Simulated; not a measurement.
# I4Li4O2S, a composed functional: a self-consistent calculation at fixed positions

Program: an electronic-structure code (development build), plane waves with its own PAW datasets. The cell is a crystal's, with a point defect. It was generated, and needn't be a real material.

## Input

Lengths are in Å, energies in eV and positions fractional. Keys for the starting density, mixing and convergence are left out.

```yaml
crystal:
  lattice:
    - [0.002118, -0.00089, 5.960372]
    - [6.821103, -0.000399, 0.002425]
    - [3.409143, 5.949632, -2.979864]
  atoms:
    - { symbol: I, position: [0.847471, 0.32351, 0.685892] }
    - { symbol: I, position: [0.134842, 0.666016, 0.291989] }
    - { symbol: I, position: [0.680652, 0.012787, 0.278789] }
    - { symbol: I, position: [0.317936, 0.001023, 0.680231] }
    - { symbol: Li, position: [0.554693, 0.575842, 0.188502] }
    - { symbol: Li, position: [0.41163, 0.408893, 0.842119] }
    - { symbol: Li, position: [0.92645, 0.756837, 0.847015] }
    - { symbol: Li, position: [0.121203, 0.265966, 0.18118] }
    - { symbol: O, position: [0.308993, 0.498451, 0.003044] }
    - { symbol: O, position: [0.729135, 0.496524, 0.989282] }
    - { symbol: S, position: [0.616098, 0.586981, 0.666578] }
kpoints:
  mp_grid: { grid: [4, 3, 3], shift: [0.0, 0.0, 0.5] }
magnetization:
  spin_polarized: false
scf:
  occupations: { method: fermi_dirac }
  lower_state_search: "off"
hamiltonian:
  pseudopotentials: { kind: paw }
  xc: { exchange: r2scan, correlation: pbe }
basis:
  ecutwfc: 500
```

## Result

- Free energy: -32975.3701 eV per cell, -2997.7609 eV per atom (its zero depends on the PAW datasets)
- Energy extrapolated to zero smearing: -32975.2590 eV per cell
- Valence electrons: 98
- k-points at the start of the run: 19
- Spin: not polarised

Electrons near each atom are the smooth valence density's integral over a sphere (radii in Å: I 1.40, Li 1.40, O 0.95, S 1.32). The spheres may overlap, only waves up to 11 Å⁻¹ are summed, and the values aren't ionic charges.

| Atom | Electrons |
|---|---|
| I 1 | 15.24 |
| I 2 | 15.09 |
| I 3 | 15.05 |
| I 4 | 15.08 |
| Li 5 | 2.94 |
| Li 6 | 3.51 |
| Li 7 | 2.60 |
| Li 8 | 2.49 |
| O 9 | 5.53 |
| O 10 | 5.50 |
| S 11 | 5.51 |

Long-wave Fourier components of the smooth valence density, as its integral over the cell times exp(-iG·r), in electrons:

| h k l | d, Å | Re | Im |
|---|---|---|---|
| 0 0 1 | 5.949 | -4.60 | 2.01 |
| 0 1 0 | 5.918 | -4.43 | 0.49 |
| 0 1 1 | 5.917 | 3.06 | -2.40 |
| 1 0 -1 | 5.330 | -3.11 | 3.19 |
| 1 0 0 | 5.329 | -1.05 | 2.89 |
| 1 1 0 | 4.490 | 3.97 | -1.49 |
| 1 -1 -1 | 4.487 | -6.77 | -2.21 |
| 1 1 -1 | 3.584 | -36.1 | 3.95 |
| 1 1 1 | 3.583 | 39.5 | 8.00 |
| 1 -1 -2 | 3.583 | 29.7 | -4.16 |
| 1 -1 0 | 3.582 | -21.6 | -1.73 |
| 0 1 -1 | 3.429 | -28.2 | 2.78 |
| 0 1 2 | 3.429 | -27.8 | -3.35 |
| 0 2 1 | 3.411 | -14.2 | 1.38 |

This state isn't known to be the ground state.
